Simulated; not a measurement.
# OsLi2, r2SCAN: a self-consistent calculation at fixed positions

Program: an electronic-structure code (development build), plane waves with its own PAW datasets. The cell is a known structure type with other elements put in, at an estimated volume. It was generated, and needn't be a real material.

## Input

Lengths are in Å, energies in eV and positions fractional. Keys for the starting density, mixing and convergence are left out.

```yaml
crystal:
  lattice:
    - [3.043671, 0.0, 0.0]
    - [-1.521836, 2.635897, 0.0]
    - [0.0, 0.0, 4.200577]
  atoms:
    - { symbol: Os, position: [0.0, 0.0, 0.0] }
    - { symbol: Li, position: [0.33333, 0.66667, 0.25] }
    - { symbol: Li, position: [0.66667, 0.33333, 0.75] }
kpoints:
  mp_grid: { grid: [7, 7, 4], shift: [0.0, 0.0, 0.0] }
magnetization:
  spin_polarized: false
scf:
  occupations: { method: cold, width: 0.2941 }
  lower_state_search: "off"
hamiltonian:
  pseudopotentials: { kind: paw }
  xc: r2scan
basis:
  ecutwfc: 500
```

## Result

- Free energy: -11802.0954 eV per cell, -3934.0318 eV per atom (its zero depends on the PAW datasets)
- Energy extrapolated to zero smearing: -11802.0908 eV per cell
- Valence electrons: 22
- k-points at the start of the run: 28
- Spin: not polarised

Electrons near each atom are the smooth valence density's integral over a sphere (radii in Å: Os 1.40, Li 1.40). The spheres may overlap, only waves up to 11 Å⁻¹ are summed, and the values aren't ionic charges.

| Atom | Electrons |
|---|---|
| Os 1 | 15.18 |
| Li 2 | 5.15 |
| Li 3 | 5.15 |

Long-wave Fourier components of the smooth valence density, as its integral over the cell times exp(-iG·r), in electrons:

| h k l | d, Å | Re | Im |
|---|---|---|---|
| 0 0 1 | 4.201 | 12.0 | 0.00 |
| 0 1 0 | 2.636 | 6.19 | 0.00 |
| 1 0 0 | 2.636 | 6.19 | 0.00 |
| 1 -1 0 | 2.636 | 6.19 | 0.00 |
| 0 1 1 | 2.233 | 8.93 | 0.00 |
| 0 1 -1 | 2.233 | 3.42 | 0.00 |
| 1 0 1 | 2.233 | 3.42 | 0.00 |
| 1 0 -1 | 2.233 | 8.93 | 0.00 |
| 1 -1 1 | 2.233 | 8.93 | 0.00 |
| 1 -1 -1 | 2.233 | 3.42 | 0.00 |
| 0 0 2 | 2.100 | 2.38 | 0.00 |
| 0 1 2 | 1.643 | 4.65 | 0.00 |
| 0 1 -2 | 1.643 | 4.54 | 0.00 |
| 1 0 2 | 1.643 | 4.54 | 0.00 |

This state isn't known to be the ground state.
